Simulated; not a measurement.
# ZnSe4Al2, a composed functional: a self-consistent calculation at fixed positions

Program: an electronic-structure code (development build), plane waves with its own PAW datasets. The cell is a crystal's, with a point defect. It was generated, and needn't be a real material.

## Input

Lengths are in Å, energies in eV and positions fractional. Keys for the starting density, mixing and convergence are left out.

```yaml
crystal:
  lattice:
    - [-0.097137, 5.448157, 0.015671]
    - [5.572293, -0.097137, -0.062127]
    - [2.799106, 2.65999, -5.486304]
  atoms:
    - { symbol: Zn, position: [0.969084, 0.966788, 0.025954] }
    - { symbol: Se, position: [0.73971, 0.242452, 0.501623] }
    - { symbol: Se, position: [0.380746, 0.384658, 0.722539] }
    - { symbol: Se, position: [0.590572, 0.124131, 0.276291] }
    - { symbol: Se, position: [0.870263, 0.910625, 0.760253] }
    - { symbol: Al, position: [0.095847, 0.65479, 0.278521] }
    - { symbol: Al, position: [0.491896, 0.496153, 0.004797] }
kpoints:
  mp_grid: { grid: [4, 4, 4], shift: [0.5, 0.0, 0.5] }
magnetization:
  spin_polarized: false
scf:
  occupations: { method: fermi_dirac }
  lower_state_search: "off"
hamiltonian:
  pseudopotentials: { kind: paw }
  xc:
    exchange: { pbe: { weight: 1.0, kappa: 0.51, mu: 0.1314 } }
    correlation: pbesol
basis:
  ecutwfc: 420
```

## Result

- Free energy: -26033.9820 eV per cell, -3719.1403 eV per atom (its zero depends on the PAW datasets)
- Energy extrapolated to zero smearing: -26033.9366 eV per cell
- Valence electrons: 82
- k-points at the start of the run: 32
- Spin: not polarised

Electrons near each atom are the smooth valence density's integral over a sphere (radii in Å: Zn 1.40, Se 1.40, Al 1.40). The spheres may overlap, only waves up to 11 Å⁻¹ are summed, and the values aren't ionic charges.

| Atom | Electrons |
|---|---|
| Zn 1 | 11.66 |
| Se 2 | 15.37 |
| Se 3 | 15.07 |
| Se 4 | 15.20 |
| Se 5 | 15.28 |
| Al 6 | 2.12 |
| Al 7 | 2.14 |

Long-wave Fourier components of the smooth valence density, as its integral over the cell times exp(-iG·r), in electrons:

| h k l | d, Å | Re | Im |
|---|---|---|---|
| 0 0 1 | 5.462 | -5.76 | 10.5 |
| 0 1 1 | 5.006 | 2.75 | 10.2 |
| 0 1 0 | 4.917 | 19.2 | -21.3 |
| 1 0 0 | 4.884 | -3.13 | 22.3 |
| 1 0 1 | 4.864 | 19.0 | -2.50 |
| 1 -1 0 | 3.964 | 9.65 | 0.09 |
| 1 1 1 | 3.827 | -13.0 | 3.92 |
| 1 -1 -1 | 3.238 | 26.9 | -31.5 |
| 1 -1 1 | 3.179 | 15.3 | 32.4 |
| 1 1 2 | 3.151 | 18.1 | -31.8 |
| 1 1 0 | 3.117 | 20.2 | 38.1 |
| 0 1 2 | 3.079 | -1.09 | 2.60 |
| 1 0 -1 | 3.034 | 6.67 | -15.3 |
| 1 0 2 | 3.020 | 10.3 | 4.22 |

This state isn't known to be the ground state.
